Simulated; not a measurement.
# H2Cr, a composed functional: a self-consistent calculation at fixed positions

Program: an electronic-structure code (development build), plane waves with its own PAW datasets. The cell is strained, with displaced atoms. It was generated, and needn't be a real material.

## Input

Lengths are in Å, energies in eV and positions fractional. Keys for the starting density, mixing and convergence are left out.

```yaml
crystal:
  lattice:
    - [0.028994, 1.90102, 1.949192]
    - [1.933064, 0.034782, 1.943404]
    - [1.952742, 1.91491, 0.015104]
  atoms:
    - { symbol: H, position: [0.253064, 0.300462, 0.278451], spin: 0.0 }
    - { symbol: H, position: [0.720716, 0.776749, 0.811914], spin: 0.0 }
    - { symbol: Cr, position: [0.937043, 0.055288, 0.021617], spin: 3.0 }
kpoints:
  mp_grid: { grid: [8, 8, 8], shift: [0, 0, 0] }
magnetization:
  spin_polarized: true
scf:
  occupations: { method: fermi_dirac, width: 0.1228 }
hamiltonian:
  pseudopotentials: { kind: paw }
  xc:
    exchange: pbe
    correlation: pbe
    exx: { coeff: 0.323, omega: 0.156 }
basis:
  ecutwfc: 420
```

## Result

- Free energy: -3406.7143 eV per cell, -1135.5714 eV per atom (its zero depends on the PAW datasets)
- Energy extrapolated to zero smearing: -3406.7023 eV per cell
- Valence electrons: 16
- k-points at the start of the run: 260
- Spin: collinear
- Total spin moment of the cell: about 2.7 μB

Electrons near each atom are the smooth valence density's integral over a sphere (radii in Å: H 0.66, Cr 1.40). The spheres may overlap, only waves up to 11 Å⁻¹ are summed, and the values aren't ionic charges. The spin moments are the program's own, from other spheres that don't overlap.

| Atom | Electrons | Spin moment, μB |
|---|---|---|
| H 1 | 0.91 | -0.03 |
| H 2 | 0.89 | -0.02 |
| Cr 3 | 14.82 | 1.82 |

Long-wave Fourier components of the smooth valence density, as the integral over the cell of the density times exp(-iG·r), in electrons:

| h k l | d, Å | Re | Im |
|---|---|---|---|
| 1 1 1 | 2.246 | 7.53 | -0.68 |
| 0 0 1 | 2.223 | 7.45 | -1.03 |
| 1 0 0 | 2.201 | 6.65 | 2.82 |
| 0 1 0 | 2.192 | 6.78 | -2.47 |
| 1 1 0 | 1.939 | 5.54 | 0.47 |
| 0 1 1 | 1.928 | 4.88 | -2.52 |
| 1 0 1 | 1.890 | 5.20 | 1.81 |
| 1 2 1 | 1.370 | 3.84 | -1.92 |
| 1 1 2 | 1.367 | 4.07 | -1.18 |
| 1 0 -1 | 1.364 | 3.71 | 2.08 |
| 2 1 1 | 1.361 | 4.04 | 0.95 |
| 0 1 -1 | 1.346 | 4.07 | -0.75 |
| 1 -1 0 | 1.333 | 3.11 | 2.58 |
| 2 2 1 | 1.173 | 2.59 | -0.07 |

This state isn't known to be the ground state.
